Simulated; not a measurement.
# Cl4Si2H8C2B, PBE: a self-consistent calculation at fixed positions

Program: an electronic-structure code (development build), plane waves with its own PAW datasets. The cell is a crystal's, with a point defect. It was generated, and needn't be a real material.

## Input

Lengths are in Å, energies in eV and positions fractional. Keys for the starting density, mixing and convergence are left out.

```yaml
crystal:
  lattice:
    - [6.000405, 0.070933, 0.037138]
    - [-2.826231, 5.65193, 0.048296]
    - [-0.8562, -2.542135, 7.461901]
  atoms:
    - { symbol: Cl, position: [0.969548, 0.847777, 0.165508] }
    - { symbol: Cl, position: [0.042099, 0.164159, 0.835776] }
    - { symbol: Cl, position: [0.484321, 0.688293, 0.341056] }
    - { symbol: Cl, position: [0.530594, 0.322221, 0.660248] }
    - { symbol: Si, position: [0.792909, 0.629018, 0.317954] }
    - { symbol: Si, position: [0.196515, 0.34824, 0.675975] }
    - { symbol: H, position: [0.943051, 0.715325, 0.46556] }
    - { symbol: H, position: [0.066543, 0.281004, 0.543133] }
    - { symbol: C, position: [0.674187, 0.300799, 0.198443] }
    - { symbol: C, position: [0.329717, 0.690524, 0.804986] }
    - { symbol: H, position: [0.532003, 0.231911, 0.058992] }
    - { symbol: H, position: [0.443704, 0.751795, 0.93179] }
    - { symbol: H, position: [0.57693, 0.195671, 0.277514] }
    - { symbol: H, position: [0.419797, 0.791684, 0.732311] }
    - { symbol: H, position: [0.850274, 0.275548, 0.167739] }
    - { symbol: H, position: [0.150272, 0.723795, 0.836252] }
    - { symbol: B, position: [0.497151, 0.384853, 0.934003] }
kpoints:
  mp_grid: { grid: [4, 4, 3], shift: [0.0, 0.0, 0.5] }
magnetization:
  spin_polarized: false
scf:
  occupations: { method: gaussian, width: 0.0186 }
  lower_state_search: "off"
hamiltonian:
  pseudopotentials: { kind: paw }
  xc: pbe
basis:
  ecutwfc: 420
```

## Result

- Free energy: -6371.1181 eV per cell, -374.7717 eV per atom (its zero depends on the PAW datasets)
- Energy extrapolated to zero smearing: -6371.1172 eV per cell
- Valence electrons: 55
- k-points at the start of the run: 26
- Spin: not polarised

Electrons near each atom are the smooth valence density's integral over a sphere (radii in Å: Cl 1.28, Si 1.40, H 0.66, C 1.06, B 1.15). The spheres may overlap, only waves up to 11 Å⁻¹ are summed, and the values aren't ionic charges.

| Atom | Electrons |
|---|---|
| Cl 1 | 6.30 |
| Cl 2 | 6.38 |
| Cl 3 | 6.30 |
| Cl 4 | 6.33 |
| Si 5 | 4.61 |
| Si 6 | 4.83 |
| H 7 | 0.90 |
| H 8 | 1.00 |
| C 9 | 4.43 |
| C 10 | 4.55 |
| H 11 | 0.80 |
| H 12 | 0.93 |
| H 13 | 0.91 |
| H 14 | 1.01 |
| H 15 | 0.76 |
| H 16 | 0.72 |
| B 17 | 2.35 |

Long-wave Fourier components of the smooth valence density, as its integral over the cell times exp(-iG·r), in electrons:

| h k l | d, Å | Re | Im |
|---|---|---|---|
| 0 0 1 | 7.496 | 2.36 | 0.98 |
| 0 1 0 | 5.405 | -5.82 | -1.69 |
| 1 0 0 | 5.246 | -4.78 | -0.05 |
| 0 1 -1 | 5.219 | -6.50 | -0.08 |
| 1 -1 0 | 5.202 | 7.94 | -1.34 |
| 1 0 -1 | 4.873 | -7.71 | 0.26 |
| 1 -1 1 | 4.408 | -6.53 | -0.37 |
| 1 -1 -1 | 4.151 | 6.04 | -1.76 |
| 1 0 1 | 3.888 | 15.0 | -1.32 |
| 0 1 1 | 3.853 | 12.0 | -2.14 |
| 0 0 2 | 3.748 | -13.3 | 1.52 |
| 0 1 -2 | 3.656 | 8.30 | 0.55 |
| 1 0 -2 | 3.461 | -3.45 | 1.41 |
| 1 1 -1 | 3.250 | 2.88 | 0.77 |

This state isn't known to be the ground state.
